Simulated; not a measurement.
# Mn2N2, r2SCAN +U: a self-consistent calculation at fixed positions

Program: an electronic-structure code (development build), plane waves with its own PAW datasets. The cell is a known structure type with other elements put in, at an estimated volume. It was generated, and needn't be a real material.

## Input

Lengths are in Å, energies in eV and positions fractional. Keys for the starting density, mixing and convergence are left out.

```yaml
crystal:
  lattice:
    - [4.25815669, 2.12907834, 2.12907834]
    - [2.12907834, 4.25815669, 2.12907834]
    - [2.12907834, 2.12907834, 4.25815669]
  atoms:
    - { symbol: Mn, position: [0.0, 0.0, 0.0], spin: 4.0 }
    - { symbol: Mn, position: [0.5, 0.5, 0.5], spin: 4.0 }
    - { symbol: "N", position: [0.25, 0.25, 0.25] }
    - { symbol: "N", position: [0.75, 0.75, 0.75] }
kpoints:
  mp_grid: { grid: [7, 7, 7], shift: [0.5, 0.5, 0.5] }
magnetization:
  spin_polarized: true
scf:
  occupations: { method: gaussian, width: 0.0981 }
hamiltonian:
  pseudopotentials: { kind: paw }
  xc: r2scan
  hubbard:
    projectors: all-electron-ortho-atomic
    sites: [{ species: Mn, l: d, u_eff: 5.76 }]
basis:
  ecutwfc: 500
```

## Result

- Free energy: -8575.4467 eV per cell, -2143.8617 eV per atom (its zero depends on the PAW datasets)
- Energy extrapolated to zero smearing: -8575.4445 eV per cell
- Valence electrons: 40
- k-points at the start of the run: 44
- Spin: collinear
- Total spin moment of the cell: about 8.0 μB

Electrons near each atom are the smooth valence density's integral over a sphere (radii in Å: Mn 1.40, N 1.02). The spheres may overlap, only waves up to 11 Å⁻¹ are summed, and the values aren't ionic charges. The spin moments are the program's own, from other spheres that don't overlap.

| Atom | Electrons | Spin moment, μB |
|---|---|---|
| Mn 1 | 14.66 | 3.95 |
| Mn 2 | 14.66 | 3.95 |
| N 3 | 4.97 | -0.39 |
| N 4 | 4.97 | -0.39 |

Long-wave Fourier components of the smooth valence density, as its integral over the cell times exp(-iG·r), in electrons:

| h k l | d, Å | Re | Im |
|---|---|---|---|
| 1 0 1 | 2.458 | 12.3 | 0.00 |
| 1 1 0 | 2.458 | 12.3 | 0.00 |
| 0 1 1 | 2.458 | 12.3 | 0.00 |
| 2 2 2 | 2.458 | 12.3 | 0.00 |
| 2 1 1 | 2.129 | 20.7 | 0.00 |
| 1 1 2 | 2.129 | 20.7 | 0.00 |
| 1 2 1 | 2.129 | 20.7 | 0.00 |
| 0 1 -1 | 1.506 | 12.6 | 0.00 |
| 1 0 -1 | 1.506 | 12.6 | 0.00 |
| 1 -1 0 | 1.506 | 12.6 | 0.00 |
| 3 2 3 | 1.506 | 12.6 | 0.00 |
| 3 3 2 | 1.506 | 12.6 | 0.00 |
| 2 3 3 | 1.506 | 12.6 | 0.00 |
| 2 0 0 | 1.284 | 6.84 | 0.00 |

This state isn't known to be the ground state.
